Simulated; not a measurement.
# Sn2Co2La2, a composed functional: a self-consistent calculation at fixed positions

Program: an electronic-structure code (development build), plane waves with its own PAW datasets. The cell is a known structure type with other elements put in, at an estimated volume. It was generated, and needn't be a real material.

## Input

Lengths are in Å, energies in eV and positions fractional. Keys for the starting density, mixing and convergence are left out.

```yaml
crystal:
  lattice:
    - [2.274179, 3.938993, 0.0]
    - [-2.274179, 3.938993, 0.0]
    - [0.0, 0.0, 7.878983]
  atoms:
    - { symbol: Sn, position: [0.3333, 0.3334, 0.4582] }
    - { symbol: Sn, position: [0.6666, 0.6667, 0.9582] }
    - { symbol: Co, position: [0.3333, 0.3334, 0.0014] }
    - { symbol: Co, position: [0.6666, 0.6667, 0.5014] }
    - { symbol: La, position: [0.0, 0.0, 0.25] }
    - { symbol: La, position: [0.0, 0.0, 0.75] }
kpoints:
  mp_grid: { grid: [5, 5, 3], shift: [0.0, 0.0, 0.0] }
magnetization:
  spin_polarized: false
scf:
  occupations: { method: gaussian, width: 0.1717 }
  lower_state_search: "off"
hamiltonian:
  pseudopotentials: { kind: paw }
  xc:
    exchange: { pbe: { weight: 1.0, kappa: 0.737, mu: 0.1471 } }
    correlation: lyp
basis:
  ecutwfc: 420
```

## Result

- Free energy: -34449.6973 eV per cell, -5741.6162 eV per atom (its zero depends on the PAW datasets)
- Energy extrapolated to zero smearing: -34449.6325 eV per cell
- Valence electrons: 84
- k-points at the start of the run: 24
- Spin: not polarised

Electrons near each atom are the smooth valence density's integral over a sphere (radii in Å: Sn 1.40, Co 1.39, La 1.40). The spheres may overlap, only waves up to 11 Å⁻¹ are summed, and the values aren't ionic charges.

| Atom | Electrons |
|---|---|
| Sn 1 | 12.50 |
| Sn 2 | 12.50 |
| Co 3 | 16.47 |
| Co 4 | 16.47 |
| La 5 | 8.25 |
| La 6 | 8.25 |

Long-wave Fourier components of the smooth valence density, as its integral over the cell times exp(-iG·r), in electrons:

| h k l | d, Å | Re | Im |
|---|---|---|---|
| 0 0 2 | 3.939 | 34.0 | 9.59 |
| 0 1 0 | 3.939 | -12.5 | 0.01 |
| 1 0 0 | 3.939 | -12.5 | -0.01 |
| 1 1 0 | 3.939 | -12.5 | 0.00 |
| 0 1 1 | 3.523 | -4.41 | -8.06 |
| 0 1 -1 | 3.523 | 4.40 | -8.06 |
| 1 0 1 | 3.523 | -4.40 | -8.06 |
| 1 0 -1 | 3.523 | 4.41 | -8.06 |
| 1 1 1 | 3.523 | 4.40 | 8.06 |
| 1 1 -1 | 3.523 | -4.40 | 8.06 |
| 0 1 2 | 2.785 | -25.7 | -3.62 |
| 0 1 -2 | 2.785 | -25.7 | 3.63 |
| 1 0 2 | 2.785 | -25.7 | -3.63 |
| 1 0 -2 | 2.785 | -25.7 | 3.62 |

This state isn't known to be the ground state.
